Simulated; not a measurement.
# S6Rb2Na4B2, revPBE: a self-consistent calculation at fixed positions

Program: an electronic-structure code (development build), plane waves with its own PAW datasets. The cell is a known structure type with other elements put in, then strained and with its atoms displaced. It was generated, and needn't be a real material.

## Input

Lengths are in Å, energies in eV and positions fractional. Keys for the starting density, mixing and convergence are left out.

```yaml
crystal:
  lattice:
    - [6.585925, 0.021523, -0.056486]
    - [0.019933, 6.177738, 0.033235]
    - [-0.051107, 0.032468, 5.977952]
  atoms:
    - { symbol: S, position: [0.252551, 0.964407, 0.651107] }
    - { symbol: S, position: [0.246896, 0.533037, 0.659963] }
    - { symbol: S, position: [0.741043, 0.039747, 0.342355] }
    - { symbol: S, position: [0.75013, 0.456581, 0.338908] }
    - { symbol: Rb, position: [0.75086, 0.744248, 0.880727] }
    - { symbol: Rb, position: [0.252307, 0.256936, 0.116822] }
    - { symbol: S, position: [0.258854, 0.74507, 0.040806] }
    - { symbol: S, position: [0.765329, 0.244137, 0.969272] }
    - { symbol: Na, position: [0.48314, 0.746364, 0.374179] }
    - { symbol: Na, position: [0.008021, 0.750568, 0.358157] }
    - { symbol: Na, position: [0.981708, 0.261056, 0.641648] }
    - { symbol: Na, position: [0.51476, 0.255851, 0.632111] }
    - { symbol: B, position: [0.256607, 0.761592, 0.796774] }
    - { symbol: B, position: [0.752266, 0.243297, 0.215203] }
kpoints:
  mp_grid: { grid: [3, 3, 3], shift: [0.0, 0.0, 0.0] }
magnetization:
  spin_polarized: false
scf:
  occupations: { method: tetrahedron }
  lower_state_search: "off"
hamiltonian:
  pseudopotentials: { kind: paw }
  xc: revpbe
basis:
  ecutwfc: 420
```

## Result

- Free energy: -18236.7714 eV per cell, -1302.6265 eV per atom (its zero depends on the PAW datasets)
- Valence electrons: 96
- k-points at the start of the run: 14
- Spin: not polarised

Electrons near each atom are the smooth valence density's integral over a sphere (radii in Å: S 1.32, Rb 1.40, Na 1.40, B 1.15). The spheres may overlap, only waves up to 11 Å⁻¹ are summed, and the values aren't ionic charges.

| Atom | Electrons |
|---|---|
| S 1 | 6.05 |
| S 2 | 5.92 |
| S 3 | 6.16 |
| S 4 | 6.09 |
| Rb 5 | 7.52 |
| Rb 6 | 7.52 |
| S 7 | 6.12 |
| S 8 | 6.13 |
| Na 9 | 8.63 |
| Na 10 | 8.58 |
| Na 11 | 8.64 |
| Na 12 | 8.61 |
| B 13 | 4.96 |
| B 14 | 5.33 |

Long-wave Fourier components of the smooth valence density, as its integral over the cell times exp(-iG·r), in electrons:

| h k l | d, Å | Re | Im |
|---|---|---|---|
| 1 0 0 | 6.585 | -0.18 | 0.41 |
| 0 1 0 | 6.177 | -1.29 | -0.46 |
| 0 0 1 | 5.977 | -10.8 | -0.18 |
| 1 1 0 | 4.520 | 7.07 | -0.29 |
| 1 -1 0 | 4.490 | -7.90 | 0.78 |
| 1 0 -1 | 4.464 | -5.03 | -0.29 |
| 1 0 1 | 4.388 | 7.24 | -0.11 |
| 0 1 1 | 4.319 | 9.60 | -0.53 |
| 0 1 -1 | 4.272 | -9.40 | 0.44 |
| 1 -1 -1 | 3.624 | 4.13 | 0.66 |
| 1 1 -1 | 3.612 | -4.51 | 0.57 |
| 1 1 1 | 3.599 | -1.96 | -0.59 |
| 1 -1 1 | 3.557 | 3.13 | 0.73 |
| 2 0 0 | 3.292 | -4.51 | 2.04 |

This state isn't known to be the ground state.
